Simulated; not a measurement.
# Ga2Pt2Mn2, r2SCAN: a self-consistent calculation at fixed positions

Program: an electronic-structure code (development build), plane waves with its own PAW datasets. The cell matches entry 1523336 of the Crystallography Open Database, at 1.018 times its volume per atom.

## Input

Lengths are in Å, energies in eV and positions fractional. Keys for the starting density, mixing and convergence are left out.

```yaml
crystal:
  lattice:
    - [4.353959, 0.0, 0.0]
    - [-2.176979, 3.770641, 0.0]
    - [0.0, 0.0, 5.609444]
  atoms:
    - { symbol: Ga, position: [0.3333, 0.6667, 0.75] }
    - { symbol: Ga, position: [0.6666, 0.3333, 0.25] }
    - { symbol: Pt, position: [0.3333, 0.6667, 0.25] }
    - { symbol: Pt, position: [0.6666, 0.3333, 0.75] }
    - { symbol: Mn, position: [0.0, 0.0, 0.0] }
    - { symbol: Mn, position: [0.0, 0.0, 0.5] }
kpoints:
  mp_grid: { grid: [5, 5, 3], shift: [0.0, 0.0, 0.0] }
magnetization:
  spin_polarized: false
scf:
  occupations: { method: fermi_dirac }
  lower_state_search: "off"
hamiltonian:
  pseudopotentials: { kind: paw }
  xc: r2scan
basis:
  ecutwfc: 500
```

## Result

- Free energy: -40461.1780 eV per cell, -6743.5297 eV per atom (its zero depends on the PAW datasets)
- Energy extrapolated to zero smearing: -40460.9790 eV per cell
- Valence electrons: 92
- k-points at the start of the run: 18
- Spin: not polarised

Electrons near each atom are the smooth valence density's integral over a sphere (radii in Å: Ga 1.40, Pt 1.40, Mn 1.40). The spheres may overlap, only waves up to 11 Å⁻¹ are summed, and the values aren't ionic charges.

| Atom | Electrons |
|---|---|
| Ga 1 | 12.31 |
| Ga 2 | 12.31 |
| Pt 3 | 17.09 |
| Pt 4 | 17.09 |
| Mn 5 | 14.18 |
| Mn 6 | 14.18 |

Long-wave Fourier components of the smooth valence density, as its integral over the cell times exp(-iG·r), in electrons:

| h k l | d, Å | Re | Im |
|---|---|---|---|
| 0 1 0 | 3.771 | 0.36 | 0.00 |
| 1 0 0 | 3.771 | 0.34 | -0.01 |
| 1 -1 0 | 3.771 | 0.34 | -0.01 |
| 0 1 1 | 3.129 | 3.49 | 0.00 |
| 0 1 -1 | 3.129 | -3.49 | 0.00 |
| 1 0 1 | 3.129 | -3.49 | 0.00 |
| 1 0 -1 | 3.129 | 3.49 | 0.00 |
| 1 -1 1 | 3.129 | 3.49 | 0.00 |
| 1 -1 -1 | 3.129 | -3.49 | 0.00 |
| 0 0 2 | 2.805 | -18.1 | 0.00 |
| 0 1 2 | 2.250 | 31.9 | 0.00 |
| 0 1 -2 | 2.250 | 31.9 | 0.00 |
| 1 0 2 | 2.250 | 31.9 | 0.00 |
| 1 0 -2 | 2.250 | 31.9 | 0.00 |

This state isn't known to be the ground state.
